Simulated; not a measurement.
# Ti2O4, HSE06: a self-consistent calculation at fixed positions

Program: an electronic-structure code (development build), plane waves with its own PAW datasets. The cell is strained, with displaced atoms. It was generated, and needn't be a real material.

## Input

Lengths are in Å, energies in eV and positions fractional. Keys for the starting density, mixing and convergence are left out.

```yaml
crystal:
  lattice:
    - [-1.85738608, 1.87039152, 4.70618418]
    - [1.88239093, -1.83954421, 4.70386193]
    - [1.87250524, 1.85466336, -4.6939231]
  atoms:
    - { symbol: Ti, position: [0.00159183, 0.97541184, 0.9571782], spin: 1.0 }
    - { symbol: Ti, position: [0.76003089, 0.28783757, 0.54094667], spin: 1.0 }
    - { symbol: O, position: [0.14515505, 0.16254811, 0.96971118], spin: 0.0 }
    - { symbol: O, position: [0.93573472, 0.44241706, 0.52150239], spin: 0.0 }
    - { symbol: O, position: [0.61429258, 0.06441043, 0.51491465], spin: 0.0 }
    - { symbol: O, position: [0.85846314, 0.79888645, 0.01538741], spin: 0.0 }
kpoints:
  mp_grid: { grid: [3, 3, 4], shift: [0, 0, 0] }
magnetization:
  spin_polarized: true
scf:
  occupations: { method: fermi_dirac }
hamiltonian:
  pseudopotentials: { kind: paw }
  xc: hse06
basis:
  ecutwfc: 420
```

## Result

The hybrid ran on the mesh above. Its free energy and density were then corrected to a 5×5×7 mesh, by adding the change that a PBE run showed between the two meshes.

- Free energy: -7267.6702 eV per cell, -1211.2784 eV per atom (its zero depends on the PAW datasets)
- Valence electrons: 48
- k-points at the start of the run: 19
- Spin: collinear, with every site's spin moment under 0.01 μB

Electrons near each atom are the smooth valence density's integral over a sphere (radii in Å: Ti 1.40, O 0.95). The spheres may overlap, only waves up to 11 Å⁻¹ are summed, and the values aren't ionic charges.

| Atom | Electrons |
|---|---|
| Ti 1 | 13.87 |
| Ti 2 | 13.72 |
| O 3 | 6.23 |
| O 4 | 6.01 |
| O 5 | 6.09 |
| O 6 | 5.95 |

Long-wave Fourier components of the smooth valence density, as its integral over the cell times exp(-iG·r), in electrons:

| h k l | d, Å | Re | Im |
|---|---|---|---|
| 1 1 -1 | 4.705 | -0.13 | -1.51 |
| 0 1 0 | 3.494 | 9.97 | -9.62 |
| 1 0 -1 | 3.481 | 13.9 | -15.6 |
| 1 0 0 | 3.471 | 15.4 | 13.0 |
| 0 1 -1 | 3.456 | 10.1 | 11.1 |
| 0 0 1 | 2.655 | -0.06 | 4.73 |
| 1 -1 0 | 2.634 | -0.10 | -2.18 |
| 1 2 -1 | 2.413 | -0.61 | -3.14 |
| 2 1 -1 | 2.407 | -0.82 | 0.50 |
| 2 1 -2 | 2.401 | -3.97 | -4.22 |
| 1 2 -2 | 2.392 | -1.85 | -0.72 |
| 2 2 -2 | 2.352 | 6.11 | -1.87 |
| 1 1 0 | 2.321 | 3.44 | -0.48 |
| 1 1 -2 | 2.304 | 1.71 | -1.27 |

This state isn't known to be the ground state. A hybrid can settle in a wrong state on a partly filled d or f shell, so these values are doubtful.
